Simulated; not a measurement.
# SrBi2O6, a composed functional: a self-consistent calculation at fixed positions

Program: an electronic-structure code (development build), plane waves with its own PAW datasets. The cell is a slab in vacuum. It was generated, and needn't be a real material.

## Input

Lengths are in Å, energies in eV and positions fractional. Keys for the starting density, mixing and convergence are left out.

```yaml
crystal:
  lattice:
    - [5.375042, 0.0, 0.0]
    - [0.070164, -5.630053, 0.0]
    - [0.0, 0.0, 20.48545828]
  atoms:
    - { symbol: Sr, position: [0.014313, 0.068068, 0.42239723] }
    - { symbol: Bi, position: [0.479058, 0.573233, 0.50521775] }
    - { symbol: Bi, position: [0.52155, 0.078208, 0.58507152] }
    - { symbol: O, position: [0.299247, 0.762107, 0.57227145] }
    - { symbol: O, position: [0.274303, 0.680611, 0.41492848] }
    - { symbol: O, position: [0.272244, 0.252024, 0.51550372] }
    - { symbol: O, position: [0.735283, 0.472002, 0.42392268] }
    - { symbol: O, position: [0.756336, 0.877377, 0.51273634] }
    - { symbol: O, position: [0.744701, 0.392014, 0.57549803] }
kpoints:
  mp_grid: { grid: [4, 3, 1], shift: [0.0, 0.5, 0.0] }
magnetization:
  spin_polarized: false
scf:
  occupations: { method: fermi_dirac, width: 0.0648 }
  lower_state_search: "off"
hamiltonian:
  pseudopotentials: { kind: paw }
  xc:
    exchange: { pbe: { weight: 1.0, kappa: 0.69, mu: 0.1383 } }
    correlation: pbesol
efield:
  axis: 3
  dipole_correction: true
  amplitude: 0.294
basis:
  ecutwfc: 420
```

## Result

- Free energy: -31397.6888 eV per cell, -3488.6321 eV per atom (its zero depends on the PAW datasets)
- Energy extrapolated to zero smearing: -31397.6089 eV per cell
- Valence electrons: 76
- k-points at the start of the run: 7
- Spin: not polarised

Electrons near each atom are the smooth valence density's integral over a sphere (radii in Å: Sr 1.40, Bi 1.40, O 0.95). The spheres may overlap, only waves up to 11 Å⁻¹ are summed, and the values aren't ionic charges.

| Atom | Electrons |
|---|---|
| Sr 1 | 7.94 |
| Bi 2 | 12.97 |
| Bi 3 | 12.82 |
| O 4 | 5.60 |
| O 5 | 5.40 |
| O 6 | 5.58 |
| O 7 | 5.37 |
| O 8 | 5.51 |
| O 9 | 5.46 |

Long-wave Fourier components of the smooth valence density, as its integral over the cell times exp(-iG·r), in electrons:

| h k l | d, Å | Re | Im |
|---|---|---|---|
| 0 0 1 | 20.485 | -69.1 | 4.00 |
| 0 0 2 | 10.243 | 50.8 | -7.08 |
| 0 0 3 | 6.829 | -27.0 | 8.73 |
| 0 1 0 | 5.630 | -1.58 | 1.25 |
| 0 1 1 | 5.429 | 5.12 | 2.57 |
| 0 1 -1 | 5.429 | -0.48 | -5.69 |
| 1 0 0 | 5.375 | -19.6 | -0.23 |
| 1 0 1 | 5.199 | 16.8 | -9.30 |
| 1 0 -1 | 5.199 | 19.6 | 9.87 |
| 0 0 4 | 5.121 | 4.92 | -8.99 |
| 0 1 2 | 4.934 | -8.65 | -4.45 |
| 0 1 -2 | 4.934 | 0.34 | 9.09 |
| 1 0 2 | 4.759 | -12.3 | 15.8 |
| 1 0 -2 | 4.759 | -16.7 | -16.6 |

This state isn't known to be the ground state.
